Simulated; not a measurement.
# La3Mg3Tl3, a composed functional: a self-consistent calculation at fixed positions

Program: an electronic-structure code (development build), plane waves with its own PAW datasets. The cell is strained, with displaced atoms. It was generated, and needn't be a real material.

## Input

Lengths are in Å, energies in eV and positions fractional. Keys for the starting density, mixing and convergence are left out.

```yaml
crystal:
  lattice:
    - [7.947497, -0.04622, -0.019729]
    - [-4.013776, 6.875513, -0.023235]
    - [-0.012066, -0.023375, 4.85089]
  atoms:
    - { symbol: La, position: [0.419025, 0.00503, 0.006923] }
    - { symbol: La, position: [0.562665, 0.562466, 0.006773] }
    - { symbol: La, position: [0.997471, 0.418332, 0.005337] }
    - { symbol: Mg, position: [0.753729, 0.999454, 0.51386] }
    - { symbol: Mg, position: [0.24452, 0.254051, 0.499002] }
    - { symbol: Mg, position: [0.997803, 0.753704, 0.500549] }
    - { symbol: Tl, position: [0.989817, 0.992946, 0.017562] }
    - { symbol: Tl, position: [0.670925, 0.336381, 0.489934] }
    - { symbol: Tl, position: [0.317758, 0.660806, 0.493039] }
kpoints:
  mp_grid: { grid: [2, 2, 2], shift: [0, 0, 0] }
magnetization:
  spin_polarized: false
scf:
  occupations: { method: fermi_dirac }
hamiltonian:
  pseudopotentials: { kind: paw }
  xc:
    exchange: pbe
    correlation: pbe
    exx: { coeff: 0.462, omega: 0.261 }
basis:
  ecutwfc: 420
```

## Result

The hybrid ran on the mesh above. Its free energy and density were then corrected to a 3×3×4 mesh, by adding the change that a PBE run showed between the two meshes.

- Free energy: -58904.9578 eV per cell, -6544.9953 eV per atom (its zero depends on the PAW datasets)
- Valence electrons: 102
- k-points at the start of the run: 8
- Spin: not polarised

Electrons near each atom are the smooth valence density's integral over a sphere (radii in Å: La 1.40, Mg 1.40, Tl 1.40). The spheres may overlap, only waves up to 11 Å⁻¹ are summed, and the values aren't ionic charges.

| Atom | Electrons |
|---|---|
| La 1 | 8.06 |
| La 2 | 8.06 |
| La 3 | 8.08 |
| Mg 4 | 8.82 |
| Mg 5 | 8.85 |
| Mg 6 | 8.84 |
| Tl 7 | 11.43 |
| Tl 8 | 11.48 |
| Tl 9 | 11.47 |

Long-wave Fourier components of the smooth valence density, as its integral over the cell times exp(-iG·r), in electrons:

| h k l | d, Å | Re | Im |
|---|---|---|---|
| 1 -1 0 | 6.910 | 2.51 | 0.12 |
| 0 1 0 | 6.852 | 1.51 | -0.80 |
| 1 0 0 | 6.840 | 3.87 | -0.27 |
| 0 0 1 | 4.851 | -14.4 | -2.34 |
| 1 -2 0 | 3.980 | 11.6 | 5.20 |
| 0 1 -1 | 3.977 | 6.01 | -0.73 |
| 1 0 -1 | 3.974 | 4.45 | 0.53 |
| 2 -1 0 | 3.974 | 12.5 | -3.63 |
| 1 -1 1 | 3.971 | 4.86 | -0.62 |
| 1 -1 -1 | 3.969 | 6.54 | 0.12 |
| 0 1 1 | 3.941 | 5.55 | -0.01 |
| 1 1 0 | 3.940 | 13.1 | 7.90 |
| 1 0 1 | 3.940 | 3.28 | 0.02 |
| 2 -2 0 | 3.455 | 3.08 | 0.87 |

This state isn't known to be the ground state.
